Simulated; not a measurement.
# MoB, a composed functional: a self-consistent calculation at fixed positions

Program: an electronic-structure code (development build), plane waves with its own PAW datasets. The cell is a known structure type with other elements put in, at an estimated volume. It was generated, and needn't be a real material.

## Input

Lengths are in Å, energies in eV and positions fractional. Keys for the starting density, mixing and convergence are left out.

```yaml
crystal:
  lattice:
    - [1.41713833, 2.4545546, 0.0]
    - [-1.41713833, 2.4545546, 0.0]
    - [0.0, 0.0, 2.76048188]
  atoms:
    - { symbol: Mo, position: [0.0, 0.0, 0.0] }
    - { symbol: B, position: [0.6667, 0.6666, 0.5] }
kpoints:
  mp_grid: { grid: [7, 7, 6], shift: [0.0, 0.0, 0.5] }
magnetization:
  spin_polarized: false
scf:
  occupations: { method: fermi_dirac }
  lower_state_search: "off"
hamiltonian:
  pseudopotentials: { kind: paw }
  xc: { exchange: { b88: 0.8, pbe: 0.2 }, correlation: lyp }
basis:
  ecutwfc: 420
```

## Result

- Free energy: -5121.1172 eV per cell, -2560.5586 eV per atom (its zero depends on the PAW datasets)
- Energy extrapolated to zero smearing: -5121.0982 eV per cell
- Valence electrons: 17
- k-points at the start of the run: 48
- Spin: not polarised

Electrons near each atom are the smooth valence density's integral over a sphere (radii in Å: Mo 1.40, B 1.15). The spheres may overlap, only waves up to 11 Å⁻¹ are summed, and the values aren't ionic charges.

| Atom | Electrons |
|---|---|
| Mo 1 | 13.62 |
| B 2 | 3.60 |

Long-wave Fourier components of the smooth valence density, as the integral over the cell of the density times exp(-iG·r), in electrons:

| h k l | d, Å | Re | Im |
|---|---|---|---|
| 0 0 1 | 2.760 | 5.75 | 0.00 |
| 0 1 0 | 2.455 | 5.61 | 0.91 |
| 1 0 0 | 2.455 | 5.61 | 0.91 |
| 1 1 0 | 2.455 | 5.61 | -0.91 |
| 0 1 1 | 1.834 | 3.85 | -0.32 |
| 0 1 -1 | 1.834 | 3.85 | -0.32 |
| 1 0 1 | 1.834 | 3.84 | -0.32 |
| 1 0 -1 | 1.834 | 3.84 | -0.32 |
| 1 1 1 | 1.834 | 3.84 | 0.32 |
| 1 1 -1 | 1.834 | 3.84 | 0.32 |
| 1 2 0 | 1.417 | 1.90 | 0.00 |
| 1 -1 0 | 1.417 | 1.90 | 0.00 |
| 2 1 0 | 1.417 | 1.90 | 0.00 |
| 0 0 2 | 1.380 | 1.65 | 0.00 |

This state isn't known to be the ground state.
